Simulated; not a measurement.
# Tl2O8Pd4As2, PBE: a self-consistent calculation at fixed positions

Program: an electronic-structure code (development build), plane waves with its own PAW datasets. The cell is a known structure type with other elements put in, then strained and with its atoms displaced. It was generated, and needn't be a real material.

## Input

Lengths are in Å, energies in eV and positions fractional. Keys for the starting density, mixing and convergence are left out.

```yaml
crystal:
  lattice:
    - [6.884455, -0.088858, 0.015628]
    - [-0.085137, 6.466945, 0.114543]
    - [-0.085246, 0.086914, 4.912519]
  atoms:
    - { symbol: Tl, position: [0.235865, 0.252382, 0.827548] }
    - { symbol: Tl, position: [0.761711, 0.745003, 0.155805] }
    - { symbol: O, position: [0.199292, 0.54708, 0.305494] }
    - { symbol: O, position: [0.806646, 0.037531, 0.694227] }
    - { symbol: O, position: [0.802581, 0.450796, 0.696898] }
    - { symbol: O, position: [0.195849, 0.946912, 0.304174] }
    - { symbol: Pd, position: [0.001993, 0.990657, 0.993673] }
    - { symbol: Pd, position: [0.001377, 0.498, 0.00159] }
    - { symbol: O, position: [0.449555, 0.754154, 0.664683] }
    - { symbol: O, position: [0.548379, 0.254021, 0.335145] }
    - { symbol: O, position: [0.065036, 0.7449, 0.762539] }
    - { symbol: O, position: [0.93244, 0.247565, 0.242398] }
    - { symbol: Pd, position: [0.271459, 0.254982, 0.351748] }
    - { symbol: Pd, position: [0.726571, 0.745847, 0.648178] }
    - { symbol: As, position: [0.244135, 0.750543, 0.508219] }
    - { symbol: As, position: [0.747045, 0.250533, 0.487301] }
kpoints:
  mp_grid: { grid: [3, 3, 4], shift: [0.0, 0.0, 0.5] }
magnetization:
  spin_polarized: false
scf:
  occupations: { method: fermi_dirac }
  lower_state_search: "off"
hamiltonian:
  pseudopotentials: { kind: paw }
  xc: pbe
basis:
  ecutwfc: 420
```

## Result

- Free energy: -65012.3385 eV per cell, -4063.2712 eV per atom (its zero depends on the PAW datasets)
- Energy extrapolated to zero smearing: -65012.2117 eV per cell
- Valence electrons: 176
- k-points at the start of the run: 18
- Spin: not polarised

Electrons near each atom are the smooth valence density's integral over a sphere (radii in Å: Tl 1.40, O 0.95, Pd 1.40, As 1.40). The spheres may overlap, only waves up to 11 Å⁻¹ are summed, and the values aren't ionic charges.

| Atom | Electrons |
|---|---|
| Tl 1 | 11.76 |
| Tl 2 | 11.76 |
| O 3 | 5.86 |
| O 4 | 5.83 |
| O 5 | 5.83 |
| O 6 | 5.91 |
| Pd 7 | 17.94 |
| Pd 8 | 17.96 |
| O 9 | 5.91 |
| O 10 | 5.98 |
| O 11 | 5.80 |
| O 12 | 5.76 |
| Pd 13 | 17.99 |
| Pd 14 | 18.02 |
| As 15 | 17.19 |
| As 16 | 16.97 |

Long-wave Fourier components of the smooth valence density, as its integral over the cell times exp(-iG·r), in electrons:

| h k l | d, Å | Re | Im |
|---|---|---|---|
| 1 0 0 | 6.882 | 37.2 | -0.40 |
| 0 1 0 | 6.462 | -1.50 | 1.20 |
| 0 0 1 | 4.910 | -14.5 | 0.61 |
| 1 -1 0 | 4.772 | 11.4 | -1.23 |
| 1 1 0 | 4.652 | -10.7 | 1.10 |
| 1 0 -1 | 4.025 | 50.6 | -0.07 |
| 0 1 1 | 3.978 | -21.8 | 2.36 |
| 1 0 1 | 3.970 | 17.1 | 1.16 |
| 0 1 -1 | 3.845 | 21.9 | 0.44 |
| 1 -1 -1 | 3.486 | 21.7 | -1.74 |
| 2 0 0 | 3.441 | -36.7 | -1.82 |
| 1 1 1 | 3.404 | -12.0 | -0.80 |
| 1 -1 1 | 3.362 | 12.1 | 0.94 |
| 1 1 -1 | 3.351 | -22.1 | 0.77 |

This state isn't known to be the ground state.
